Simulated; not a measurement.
# PbSe, a composed functional: a self-consistent calculation at fixed positions

Program: an electronic-structure code (development build), plane waves with its own PAW datasets. The cell is a known structure type with other elements put in, at an estimated volume. It was generated, and needn't be a real material.

## Input

Lengths are in Å, energies in eV and positions fractional. Keys for the starting density, mixing and convergence are left out.

```yaml
crystal:
  lattice:
    - [0.0, 3.062615, 3.062615]
    - [3.062615, 0.0, 3.062615]
    - [3.062615, 3.062615, 0.0]
  atoms:
    - { symbol: Pb, position: [0.0, 0.0, 0.0] }
    - { symbol: Se, position: [0.25, 0.25, 0.25] }
kpoints:
  mp_grid: { grid: [5, 5, 5], shift: [0.0, 0.0, 0.0] }
magnetization:
  spin_polarized: false
scf:
  occupations: { method: gaussian, width: 0.0536 }
  lower_state_search: "off"
hamiltonian:
  pseudopotentials: { kind: paw }
  xc: { exchange: { pbe: 0.79, slater: 0.21 }, correlation: vwn5 }
basis:
  ecutwfc: 420
```

## Result

- Free energy: -17401.2670 eV per cell, -8700.6335 eV per atom (its zero depends on the PAW datasets)
- Energy extrapolated to zero smearing: -17401.2652 eV per cell
- Valence electrons: 30
- k-points at the start of the run: 10
- Spin: not polarised

Electrons near each atom are the smooth valence density's integral over a sphere (radii in Å: Pb 1.40, Se 1.40). The spheres may overlap, only waves up to 11 Å⁻¹ are summed, and the values aren't ionic charges.

| Atom | Electrons |
|---|---|
| Pb 1 | 12.21 |
| Se 2 | 15.25 |

Long-wave Fourier components of the smooth valence density, as its integral over the cell times exp(-iG·r), in electrons:

| h k l | d, Å | Re | Im |
|---|---|---|---|
| 0 0 1 | 3.536 | 8.69 | -12.1 |
| 0 1 0 | 3.536 | 8.69 | -12.1 |
| 1 0 0 | 3.536 | 8.69 | -12.1 |
| 1 1 1 | 3.536 | 8.69 | 12.1 |
| 0 1 1 | 3.063 | -3.41 | 0.00 |
| 1 0 1 | 3.063 | -3.41 | 0.00 |
| 1 1 0 | 3.063 | -3.41 | 0.00 |
| 1 2 1 | 2.166 | 13.3 | 0.00 |
| 2 1 1 | 2.166 | 13.3 | 0.00 |
| 0 1 -1 | 2.166 | 13.3 | 0.00 |
| 1 0 -1 | 2.166 | 13.3 | 0.00 |
| 1 1 2 | 2.166 | 13.3 | 0.00 |
| 1 -1 0 | 2.166 | 13.3 | 0.00 |
| 0 1 2 | 1.847 | 3.66 | 7.15 |

This state isn't known to be the ground state.
